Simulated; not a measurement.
# Ru3B2Ce, PBE: a self-consistent calculation at fixed positions

Program: an electronic-structure code (development build), plane waves with its own PAW datasets. The cell is strained, with displaced atoms. It was generated, and needn't be a real material.

## Input

Lengths are in Å, energies in eV and positions fractional. Keys for the starting density, mixing and convergence are left out.

```yaml
crystal:
  lattice:
    - [5.49186594, 0.05297313, -0.04579778]
    - [-2.70005691, 4.80098128, 0.01051795]
    - [-0.024784, -0.0077366, 2.9778796]
  atoms:
    - { symbol: Ru, position: [0.51041268, 0.99217906, 0.48966547] }
    - { symbol: Ru, position: [0.49485784, 0.49190986, 0.50232192] }
    - { symbol: Ru, position: [0.01007883, 0.51247612, 0.49708966] }
    - { symbol: B, position: [0.33456235, 0.67796234, 0.01461898] }
    - { symbol: B, position: [0.66924485, 0.32186032, 0.99687793] }
    - { symbol: Ce, position: [0.99291949, 0.99063137, 0.00032973] }
kpoints:
  mp_grid: { grid: [4, 4, 6], shift: [0.0, 0.5, 0.5] }
magnetization:
  spin_polarized: false
scf:
  occupations: { method: fermi_dirac }
  lower_state_search: "off"
hamiltonian:
  pseudopotentials: { kind: paw }
  xc: pbe
basis:
  ecutwfc: 420
```

## Result

- Free energy: -24526.3696 eV per cell, -4087.7283 eV per atom (its zero depends on the PAW datasets)
- Energy extrapolated to zero smearing: -24526.2832 eV per cell
- Valence electrons: 66
- k-points at the start of the run: 48
- Spin: not polarised

Electrons near each atom are the smooth valence density's integral over a sphere (radii in Å: Ru 1.40, B 1.15, Ce 1.40). The spheres may overlap, only waves up to 11 Å⁻¹ are summed, and the values aren't ionic charges.

| Atom | Electrons |
|---|---|
| Ru 1 | 15.62 |
| Ru 2 | 15.49 |
| Ru 3 | 15.54 |
| B 4 | 3.28 |
| B 5 | 3.14 |
| Ce 6 | 9.52 |

Long-wave Fourier components of the smooth valence density, as its integral over the cell times exp(-iG·r), in electrons:

| h k l | d, Å | Re | Im |
|---|---|---|---|
| 0 1 0 | 4.827 | -6.89 | 1.49 |
| 1 0 0 | 4.812 | -7.17 | -0.01 |
| 1 -1 0 | 4.734 | -7.37 | 0.96 |
| 0 0 1 | 2.978 | -21.4 | -0.79 |
| 1 1 0 | 2.800 | -2.71 | 2.57 |
| 1 -2 0 | 2.753 | -2.73 | 2.59 |
| 2 -1 0 | 2.745 | -2.94 | -1.19 |
| 1 0 -1 | 2.551 | 10.5 | 0.10 |
| 0 1 -1 | 2.540 | 10.3 | 0.04 |
| 1 -1 -1 | 2.534 | 9.92 | -1.52 |
| 0 1 1 | 2.529 | 10.5 | -0.90 |
| 1 0 1 | 2.513 | 10.1 | 0.69 |
| 1 -1 1 | 2.507 | 10.1 | 0.15 |
| 0 2 0 | 2.413 | 24.2 | 0.66 |

This state isn't known to be the ground state.
